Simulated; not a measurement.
# Co9Ta3, PBEsol: a self-consistent calculation at fixed positions

Program: an electronic-structure code (development build), plane waves with its own PAW datasets. The cell is strained, with displaced atoms. It was generated, and needn't be a real material.

## Input

Lengths are in Å, energies in eV and positions fractional. Keys for the starting density, mixing and convergence are left out.

```yaml
crystal:
  lattice:
    - [2.484677, 4.405885, 0.085765]
    - [-2.576347, 4.458811, 0.049968]
    - [-2.502376, 1.59895, 6.151799]
  atoms:
    - { symbol: Co, position: [0.474815, 0.546697, 0.974632] }
    - { symbol: Co, position: [0.992153, 0.49253, 0.002315] }
    - { symbol: Co, position: [0.50588, 0.000917, 0.994334] }
    - { symbol: Co, position: [0.736053, 0.563282, 0.679144] }
    - { symbol: Co, position: [0.69567, 0.079524, 0.647553] }
    - { symbol: Co, position: [0.220037, 0.070765, 0.667628] }
    - { symbol: Co, position: [0.27434, 0.4445, 0.336148] }
    - { symbol: Co, position: [0.777717, 0.945506, 0.329377] }
    - { symbol: Co, position: [0.294549, 0.935989, 0.325088] }
    - { symbol: Ta, position: [0.99766, 0.02199, 0.99317] }
    - { symbol: Ta, position: [0.20965, 0.563814, 0.658193] }
    - { symbol: Ta, position: [0.758472, 0.45193, 0.33593] }
kpoints:
  mp_grid: { grid: [4, 5, 3], shift: [0.0, 0.5, 0.5] }
magnetization:
  spin_polarized: false
scf:
  occupations: { method: fermi_dirac }
  lower_state_search: "off"
hamiltonian:
  pseudopotentials: { kind: paw }
  xc: pbesol
basis:
  ecutwfc: 420
```

## Result

- Free energy: -75258.9140 eV per cell, -6271.5762 eV per atom (its zero depends on the PAW datasets)
- Energy extrapolated to zero smearing: -75258.6909 eV per cell
- Valence electrons: 192
- k-points at the start of the run: 31
- Spin: not polarised

Electrons near each atom are the smooth valence density's integral over a sphere (radii in Å: Co 1.39, Ta 1.40). The spheres may overlap, only waves up to 11 Å⁻¹ are summed, and the values aren't ionic charges.

| Atom | Electrons |
|---|---|
| Co 1 | 17.29 |
| Co 2 | 17.32 |
| Co 3 | 17.33 |
| Co 4 | 17.42 |
| Co 5 | 17.35 |
| Co 6 | 17.39 |
| Co 7 | 17.34 |
| Co 8 | 17.28 |
| Co 9 | 17.33 |
| Ta 10 | 11.77 |
| Ta 11 | 11.79 |
| Ta 12 | 11.75 |

Long-wave Fourier components of the smooth valence density, as its integral over the cell times exp(-iG·r), in electrons:

| h k l | d, Å | Re | Im |
|---|---|---|---|
| 0 0 1 | 6.144 | -0.46 | 2.22 |
| 0 1 1 | 4.314 | -4.49 | 0.68 |
| 1 1 0 | 4.277 | -11.3 | -3.07 |
| 1 0 0 | 4.264 | -9.63 | -0.76 |
| 1 1 1 | 4.042 | 7.02 | -8.23 |
| 0 1 0 | 3.992 | 4.07 | 1.02 |
| 1 0 -1 | 3.896 | 5.71 | -0.65 |
| 1 0 1 | 3.210 | -12.5 | -1.82 |
| 0 1 2 | 3.200 | -16.2 | -4.64 |
| 1 1 -1 | 3.145 | -15.2 | -5.88 |
| 0 0 2 | 3.072 | -0.08 | 4.09 |
| 1 1 2 | 2.878 | -10.3 | 7.88 |
| 0 1 -1 | 2.831 | -16.4 | 6.74 |
| 1 0 -2 | 2.776 | -13.9 | 5.48 |

This state isn't known to be the ground state.
